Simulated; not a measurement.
# Cu2O4Cs4, r2SCAN +U: a self-consistent calculation at fixed positions

Program: an electronic-structure code (development build), plane waves with its own PAW datasets. The cell matches entry 1536867 of the Crystallography Open Database, at 1.007 times its volume per atom.

## Input

Lengths are in Å, energies in eV and positions fractional. Keys for the starting density, mixing and convergence are left out.

```yaml
crystal:
  lattice:
    - [0.0, 0.0, 14.59457922]
    - [-3.98671898, 3.98671898, 0.0]
    - [1.99335949, 1.99335949, -7.29728961]
  atoms:
    - { symbol: Cu, position: [0.0, 0.0, 0.0], spin: 1.0 }
    - { symbol: Cu, position: [0.5, 0.5, 0.0], spin: -1.0 }
    - { symbol: O, position: [0.25, 0.75, 0.5] }
    - { symbol: O, position: [0.75, 0.25, 0.5] }
    - { symbol: O, position: [0.25, 0.25, 0.5] }
    - { symbol: O, position: [0.75, 0.75, 0.5] }
    - { symbol: Cs, position: [0.0, 0.25, 0.5] }
    - { symbol: Cs, position: [0.5, 0.75, 0.5] }
    - { symbol: Cs, position: [0.0, 0.75, 0.5] }
    - { symbol: Cs, position: [0.5, 0.25, 0.5] }
kpoints:
  mp_grid: { grid: [4, 3, 6], shift: [0.0, 0.0, 0.5] }
magnetization:
  spin_polarized: true
scf:
  occupations: { method: gaussian, width: 0.0164 }
hamiltonian:
  pseudopotentials: { kind: paw }
  xc: r2scan
  hubbard:
    projectors: all-electron-ortho-atomic
    sites: [{ species: Cu, l: d, u_eff: 6.75 }]
basis:
  ecutwfc: 500
```

## Result

- Free energy: -38258.7468 eV per cell, -3825.8747 eV per atom (its zero depends on the PAW datasets)
- Energy extrapolated to zero smearing: -38258.7466 eV per cell
- Valence electrons: 98
- k-points at the start of the run: 24
- Spin: collinear
- Total spin moment of the cell: about 2.2 μB

Electrons near each atom are the smooth valence density's integral over a sphere (radii in Å: Cu 1.40, O 0.95, Cs 1.40). The spheres may overlap, only waves up to 11 Å⁻¹ are summed, and the values aren't ionic charges. The spin moments are the program's own, from other spheres that don't overlap.

| Atom | Electrons | Spin moment, μB |
|---|---|---|
| Cu 1 | 18.66 | 0.66 |
| Cu 2 | 18.64 | -0.69 |
| O 3 | 5.46 | 0.54 |
| O 4 | 5.46 | 0.54 |
| O 5 | 5.46 | 0.54 |
| O 6 | 5.46 | 0.54 |
| Cs 7 | 7.04 | 0.01 |
| Cs 8 | 7.04 | 0.01 |
| Cs 9 | 7.04 | 0.01 |
| Cs 10 | 7.04 | 0.01 |

Long-wave Fourier components of the smooth valence density, as its integral over the cell times exp(-iG·r), in electrons:

| h k l | d, Å | Re | Im |
|---|---|---|---|
| 2 0 -1 | 7.297 | 30.5 | 0.00 |
| 0 1 0 | 5.638 | 0.02 | 0.00 |
| 1 0 0 | 5.259 | 0.02 | 0.00 |
| 1 0 -1 | 5.259 | 0.02 | 0.00 |
| 2 1 -1 | 4.462 | 0.02 | 0.00 |
| 2 -1 -1 | 4.462 | 0.02 | 0.00 |
| 1 1 0 | 3.846 | 31.4 | 0.00 |
| 1 1 -1 | 3.846 | 31.4 | 0.00 |
| 1 -1 0 | 3.846 | 31.4 | 0.00 |
| 1 -1 -1 | 3.846 | 31.4 | 0.00 |
| 3 0 -1 | 3.683 | 0.02 | 0.00 |
| 3 0 -2 | 3.683 | 0.02 | 0.00 |
| 4 0 -2 | 3.649 | 68.1 | 0.00 |
| 3 1 -2 | 3.084 | 29.1 | 0.00 |

This state isn't known to be the ground state.
